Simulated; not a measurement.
# Ag3Nb, r2SCAN: a self-consistent calculation at fixed positions

Program: an electronic-structure code (development build), plane waves with its own PAW datasets. The cell is a known structure type with other elements put in, at an estimated volume. It was generated, and needn't be a real material.

## Input

Lengths are in Å, energies in eV and positions fractional. Keys for the starting density, mixing and convergence are left out.

```yaml
crystal:
  lattice:
    - [3.88606029, 0.0, 0.0]
    - [0.0, 3.88606029, 0.0]
    - [0.0, 0.0, 3.88606029]
  atoms:
    - { symbol: Ag, position: [0.0, 0.5, 0.5] }
    - { symbol: Ag, position: [0.5, 0.0, 0.5] }
    - { symbol: Ag, position: [0.5, 0.5, 0.0] }
    - { symbol: Nb, position: [0.0, 0.0, 0.0] }
kpoints:
  mp_grid: { grid: [5, 5, 5], shift: [0.5, 0.5, 0.5] }
magnetization:
  spin_polarized: false
scf:
  occupations: { method: cold, width: 0.0154 }
  lower_state_search: "off"
hamiltonian:
  pseudopotentials: { kind: paw }
  xc: r2scan
basis:
  ecutwfc: 500
```

## Result

- Free energy: -27371.5926 eV per cell, -6842.8982 eV per atom (its zero depends on the PAW datasets)
- Energy extrapolated to zero smearing: -27371.5923 eV per cell
- Valence electrons: 70
- k-points at the start of the run: 10
- Spin: not polarised

Electrons near each atom are the smooth valence density's integral over a sphere (radii in Å: Ag 1.40, Nb 1.40). The spheres may overlap, only waves up to 11 Å⁻¹ are summed, and the values aren't ionic charges.

| Atom | Electrons |
|---|---|
| Ag 1 | 18.55 |
| Ag 2 | 18.55 |
| Ag 3 | 18.55 |
| Nb 4 | 11.45 |

Long-wave Fourier components of the smooth valence density, as its integral over the cell times exp(-iG·r), in electrons:

| h k l | d, Å | Re | Im |
|---|---|---|---|
| 0 0 1 | 3.886 | -6.12 | 0.00 |
| 0 1 0 | 3.886 | -6.12 | 0.00 |
| 1 0 0 | 3.886 | -6.12 | 0.00 |
| 0 1 1 | 2.748 | -5.72 | 0.00 |
| 0 1 -1 | 2.748 | -5.72 | 0.00 |
| 1 0 1 | 2.748 | -5.72 | 0.00 |
| 1 0 -1 | 2.748 | -5.72 | 0.00 |
| 1 1 0 | 2.748 | -5.72 | 0.00 |
| 1 -1 0 | 2.748 | -5.72 | 0.00 |
| 1 1 1 | 2.244 | 33.4 | 0.00 |
| 1 1 -1 | 2.244 | 33.4 | 0.00 |
| 1 -1 1 | 2.244 | 33.4 | 0.00 |
| 1 -1 -1 | 2.244 | 33.4 | 0.00 |
| 0 0 2 | 1.943 | 27.5 | 0.00 |

This state isn't known to be the ground state.
